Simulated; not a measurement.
# Y4C4I4, a composed functional: a self-consistent calculation at fixed positions

Program: an electronic-structure code (development build), plane waves with its own PAW datasets. The cell is a slab in vacuum. It was generated, and needn't be a real material.

## Input

Lengths are in Å, energies in eV and positions fractional. Keys for the starting density, mixing and convergence are left out.

```yaml
crystal:
  lattice:
    - [3.990608, 0.0, 0.0]
    - [-1.749778, -3.399033, 0.0]
    - [0.0, 0.0, 34.10664686]
  atoms:
    - { symbol: "Y", position: [0.365068, 0.190253, 0.30857276] }
    - { symbol: "Y", position: [0.475767, 0.216435, 0.61253304] }
    - { symbol: "Y", position: [0.812611, 0.932891, 0.39143794] }
    - { symbol: "Y", position: [0.993843, 0.015288, 0.69467886] }
    - { symbol: C, position: [0.910517, 0.461992, 0.33981438] }
    - { symbol: C, position: [0.101887, 0.557621, 0.64172727] }
    - { symbol: C, position: [0.242819, 0.658883, 0.36155624] }
    - { symbol: C, position: [0.430979, 0.791602, 0.66266443] }
    - { symbol: I, position: [0.413609, 0.197637, 0.44925711] }
    - { symbol: I, position: [0.692563, 0.389457, 0.75078172] }
    - { symbol: I, position: [0.669292, 0.848839, 0.24921828] }
    - { symbol: I, position: [0.820467, 0.929973, 0.55640767] }
kpoints:
  mp_grid: { grid: [5, 5, 1], shift: [0.0, 0.0, 0.0] }
magnetization:
  spin_polarized: false
scf:
  occupations: { method: fermi_dirac }
  lower_state_search: "off"
hamiltonian:
  pseudopotentials: { kind: paw }
  xc: { exchange: { b88: 0.27, rpbe: 0.73 }, correlation: vwn5 }
efield:
  axis: 3
  dipole_correction: true
basis:
  ecutwfc: 420
```

## Result

- Free energy: -46991.6476 eV per cell, -3915.9706 eV per atom (its zero depends on the PAW datasets)
- Energy extrapolated to zero smearing: -46991.6051 eV per cell
- Valence electrons: 128
- k-points at the start of the run: 13
- Spin: not polarised

Electrons near each atom are the smooth valence density's integral over a sphere (radii in Å: Y 1.40, C 1.06, I 1.40). The spheres may overlap, only waves up to 11 Å⁻¹ are summed, and the values aren't ionic charges.

| Atom | Electrons |
|---|---|
| Y 1 | 9.03 |
| Y 2 | 9.07 |
| Y 3 | 9.02 |
| Y 4 | 9.05 |
| C 5 | 4.16 |
| C 6 | 4.13 |
| C 7 | 4.15 |
| C 8 | 4.19 |
| I 9 | 15.28 |
| I 10 | 15.29 |
| I 11 | 15.25 |
| I 12 | 15.29 |

Long-wave Fourier components of the smooth valence density, as its integral over the cell times exp(-iG·r), in electrons:

| h k l | d, Å | Re | Im |
|---|---|---|---|
| 0 0 1 | 34.107 | -65.5 | 0.94 |
| 0 0 2 | 17.053 | -24.5 | -0.62 |
| 0 0 3 | 11.369 | 24.8 | -0.38 |
| 0 0 4 | 8.527 | 11.4 | 0.74 |
| 0 0 5 | 6.821 | 3.24 | -0.51 |
| 0 0 6 | 5.684 | -30.2 | 0.88 |
| 0 0 7 | 4.872 | 14.0 | -2.14 |
| 0 0 8 | 4.263 | 2.61 | 3.09 |
| 0 0 9 | 3.790 | 18.6 | -2.90 |
| 1 0 0 | 3.548 | -14.3 | 21.9 |
| 1 0 1 | 3.529 | 0.38 | 4.53 |
| 1 0 -1 | 3.529 | 10.8 | -11.8 |
| 1 0 2 | 3.474 | 8.84 | -18.0 |
| 1 0 -2 | 3.474 | -2.87 | -7.50 |

This state isn't known to be the ground state.
